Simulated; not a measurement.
# Pd2Cu2Se10Rb2, PBE: a self-consistent calculation at fixed positions

Program: an electronic-structure code (development build), plane waves with its own PAW datasets. The cell is a known structure type with other elements put in, then strained and with its atoms displaced. It was generated, and needn't be a real material.

## Input

Lengths are in Å, energies in eV and positions fractional. Keys for the starting density, mixing and convergence are left out.

```yaml
crystal:
  lattice:
    - [6.374496, 0.061288, 0.025293]
    - [0.072488, 7.242396, -0.141631]
    - [-1.940654, -0.187717, 8.79489]
  atoms:
    - { symbol: Pd, position: [0.490607, 0.993824, 0.462921] }
    - { symbol: Pd, position: [0.461031, 0.534058, 0.515016] }
    - { symbol: Cu, position: [0.108549, 0.242981, 0.61211] }
    - { symbol: Cu, position: [0.859129, 0.747121, 0.366105] }
    - { symbol: Se, position: [0.71837, 0.254478, 0.655607] }
    - { symbol: Se, position: [0.272762, 0.770989, 0.35264] }
    - { symbol: Se, position: [0.726082, 0.253971, 0.887137] }
    - { symbol: Se, position: [0.311413, 0.762733, 0.095371] }
    - { symbol: Se, position: [0.086748, 0.768672, 0.667785] }
    - { symbol: Se, position: [0.982398, 0.289581, 0.337812] }
    - { symbol: Se, position: [0.418335, 0.939086, 0.75093] }
    - { symbol: Se, position: [0.681408, 0.476187, 0.307083] }
    - { symbol: Se, position: [0.698005, 0.012628, 0.316976] }
    - { symbol: Se, position: [0.344971, 0.474778, 0.705136] }
    - { symbol: Rb, position: [0.287179, 0.231982, 0.045789] }
    - { symbol: Rb, position: [0.736367, 0.725602, 0.953687] }
kpoints:
  mp_grid: { grid: [3, 3, 2], shift: [0.0, 0.0, 0.5] }
magnetization:
  spin_polarized: false
scf:
  occupations: { method: fermi_dirac }
  lower_state_search: "off"
hamiltonian:
  pseudopotentials: { kind: paw }
  xc: pbe
basis:
  ecutwfc: 420
```

## Result

- Free energy: -88422.0216 eV per cell, -5526.3764 eV per atom (its zero depends on the PAW datasets)
- Energy extrapolated to zero smearing: -88421.9731 eV per cell
- Valence electrons: 252
- k-points at the start of the run: 9
- Spin: not polarised

Electrons near each atom are the smooth valence density's integral over a sphere (radii in Å: Pd 1.40, Cu 1.40, Se 1.40, Rb 1.40). The spheres may overlap, only waves up to 11 Å⁻¹ are summed, and the values aren't ionic charges.

| Atom | Electrons |
|---|---|
| Pd 1 | 17.82 |
| Pd 2 | 17.68 |
| Cu 3 | 18.46 |
| Cu 4 | 18.73 |
| Se 5 | 15.29 |
| Se 6 | 15.33 |
| Se 7 | 15.29 |
| Se 8 | 14.94 |
| Se 9 | 14.86 |
| Se 10 | 15.00 |
| Se 11 | 14.93 |
| Se 12 | 15.15 |
| Se 13 | 15.58 |
| Se 14 | 15.50 |
| Rb 15 | 7.47 |
| Rb 16 | 7.50 |

Long-wave Fourier components of the smooth valence density, as its integral over the cell times exp(-iG·r), in electrons:

| h k l | d, Å | Re | Im |
|---|---|---|---|
| 0 0 1 | 8.797 | -68.9 | -0.37 |
| 0 1 0 | 7.237 | 0.22 | 4.27 |
| 1 0 0 | 6.230 | -26.3 | 0.41 |
| 0 1 -1 | 5.699 | -27.0 | 3.49 |
| 1 0 -1 | 5.681 | -24.3 | 8.45 |
| 0 1 1 | 5.486 | 33.4 | -3.01 |
| 1 1 0 | 4.747 | 23.7 | -9.81 |
| 1 -1 0 | 4.696 | -33.7 | 12.1 |
| 1 0 1 | 4.643 | 23.4 | -6.71 |
| 1 1 -1 | 4.547 | 16.0 | -14.7 |
| 0 0 2 | 4.399 | -19.0 | 17.1 |
| 1 -1 -1 | 4.395 | -8.06 | -8.55 |
| 1 0 -2 | 4.015 | 43.2 | -6.34 |
| 1 -1 1 | 3.930 | -5.52 | -13.7 |

This state isn't known to be the ground state.
